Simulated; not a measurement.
# Li6Hg2, r2SCAN: a self-consistent calculation at fixed positions

Program: an electronic-structure code (development build), plane waves with its own PAW datasets. The cell is a slab in vacuum. It was generated, and needn't be a real material.

## Input

Lengths are in Å, energies in eV and positions fractional. Keys for the starting density, mixing and convergence are left out.

```yaml
crystal:
  lattice:
    - [6.582891, 0.0, 0.0]
    - [0.151811, -4.627957, 0.0]
    - [0.0, 0.0, 19.67732752]
  atoms:
    - { symbol: Li, position: [0.497931, 0.771523, 0.43869269] }
    - { symbol: Li, position: [0.967304, 0.299877, 0.54340805] }
    - { symbol: Li, position: [0.921553, 0.736443, 0.43196923] }
    - { symbol: Li, position: [0.457181, 0.256082, 0.56803077] }
    - { symbol: Hg, position: [0.240196, 0.205208, 0.4366734] }
    - { symbol: Hg, position: [0.709099, 0.715319, 0.54237283] }
    - { symbol: Li, position: [0.720426, 0.284259, 0.43332136] }
    - { symbol: Li, position: [0.246399, 0.768949, 0.56184274] }
kpoints:
  mp_grid: { grid: [3, 4, 1], shift: [0.5, 0.5, 0.0] }
magnetization:
  spin_polarized: false
scf:
  occupations: { method: fermi_dirac }
  lower_state_search: "off"
hamiltonian:
  pseudopotentials: { kind: paw }
  xc: r2scan
efield:
  axis: 3
  dipole_correction: true
basis:
  ecutwfc: 500
```

## Result

- Free energy: -28885.4460 eV per cell, -3610.6808 eV per atom (its zero depends on the PAW datasets)
- Energy extrapolated to zero smearing: -28885.3870 eV per cell
- Valence electrons: 58
- k-points at the start of the run: 6
- Spin: not polarised

Electrons near each atom are the smooth valence density's integral over a sphere (radii in Å: Li 1.40, Hg 1.40). The spheres may overlap, only waves up to 11 Å⁻¹ are summed, and the values aren't ionic charges.

| Atom | Electrons |
|---|---|
| Li 1 | 2.75 |
| Li 2 | 2.64 |
| Li 3 | 2.60 |
| Li 4 | 2.51 |
| Hg 5 | 18.57 |
| Hg 6 | 18.65 |
| Li 7 | 2.53 |
| Li 8 | 2.45 |

Long-wave Fourier components of the smooth valence density, as its integral over the cell times exp(-iG·r), in electrons:

| h k l | d, Å | Re | Im |
|---|---|---|---|
| 0 0 1 | 19.677 | -53.6 | -2.86 |
| 0 0 2 | 9.839 | 41.7 | 4.56 |
| 1 0 0 | 6.579 | -4.14 | 0.46 |
| 0 0 3 | 6.559 | -25.4 | -4.41 |
| 1 0 1 | 6.240 | -5.08 | -2.83 |
| 1 0 -1 | 6.240 | 12.8 | 0.55 |
| 1 0 2 | 5.469 | 13.2 | 5.97 |
| 1 0 -2 | 5.469 | -19.5 | -0.07 |
| 0 0 4 | 4.919 | 8.34 | 2.38 |
| 1 0 3 | 4.645 | -18.8 | -9.00 |
| 1 0 -3 | 4.645 | 23.0 | -1.50 |
| 0 1 0 | 4.628 | 0.11 | 0.41 |
| 0 1 1 | 4.505 | -8.55 | -3.62 |
| 0 1 -1 | 4.505 | 8.71 | 1.63 |

This state isn't known to be the ground state.
